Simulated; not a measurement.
# LaP7, PBE: a self-consistent calculation at fixed positions

Program: an electronic-structure code (development build), plane waves with its own PAW datasets. The system is an isolated atom, molecule or cluster in a periodic box.

## Input

Lengths are in Å, energies in eV and positions fractional. Keys for the starting density, mixing and convergence are left out.

```yaml
crystal:
  lattice:
    - [17.596231, 0.0, 0.0]
    - [0.0, 17.596231, 0.0]
    - [0.0, 0.0, 17.596231]
  atoms:
    - { symbol: La, position: [0.5, 0.5, 0.5] }
    - { symbol: P, position: [0.369842566, 0.470683201, 0.403767605] }
    - { symbol: P, position: [0.5, 0.371139738, 0.590990163] }
    - { symbol: P, position: [0.369842566, 0.506450277, 0.601774182] }
    - { symbol: P, position: [0.5, 0.335372662, 0.414551625] }
    - { symbol: P, position: [0.5, 0.580318538, 0.339437934] }
    - { symbol: P, position: [0.630157434, 0.470683201, 0.403767605] }
    - { symbol: P, position: [0.630157434, 0.506450277, 0.601774182] }
kpoints:
  mp_grid: { grid: [1, 1, 1], shift: [0.0, 0.0, 0.0] }
magnetization:
  spin_polarized: false
scf:
  occupations: { method: fermi_dirac }
  lower_state_search: "off"
hamiltonian:
  pseudopotentials: { kind: paw }
  xc: pbe
basis:
  ecutwfc: 420
```

## Result

- Free energy: -11524.8293 eV per cell, -1440.6037 eV per atom (its zero depends on the PAW datasets)
- Energy extrapolated to zero smearing: -11524.6478 eV per cell
- Valence electrons: 46
- k-points at the start of the run: 1
- Spin: not polarised

Electrons near each atom are the smooth valence density's integral over a sphere (radii in Å: La 1.40, P 1.39). The spheres may overlap, only waves up to 11 Å⁻¹ are summed, and the values aren't ionic charges.

| Atom | Electrons |
|---|---|
| La 1 | 8.29 |
| P 2 | 3.81 |
| P 3 | 3.86 |
| P 4 | 3.84 |
| P 5 | 3.73 |
| P 6 | 3.79 |
| P 7 | 3.81 |
| P 8 | 3.84 |

Long-wave Fourier components of the smooth valence density, as its integral over the cell times exp(-iG·r), in electrons:

| h k l | d, Å | Re | Im |
|---|---|---|---|
| 0 0 1 | 17.596 | -37.1 | -3.65 |
| 0 1 0 | 17.596 | -39.9 | -6.77 |
| 1 0 0 | 17.596 | -38.3 | 0.00 |
| 0 1 1 | 12.442 | 32.8 | 8.86 |
| 0 1 -1 | 12.442 | 31.8 | 3.69 |
| 1 0 1 | 12.442 | 31.1 | 3.65 |
| 1 0 -1 | 12.442 | 31.1 | -3.65 |
| 1 1 0 | 12.442 | 32.7 | 6.11 |
| 1 -1 0 | 12.442 | 32.7 | -6.11 |
| 1 1 1 | 10.159 | -27.5 | -8.37 |
| 1 1 -1 | 10.159 | -25.7 | -3.07 |
| 1 -1 1 | 10.159 | -25.7 | 3.07 |
| 1 -1 -1 | 10.159 | -27.5 | 8.37 |
| 0 0 2 | 8.798 | 17.1 | 3.54 |

This state isn't known to be the ground state.
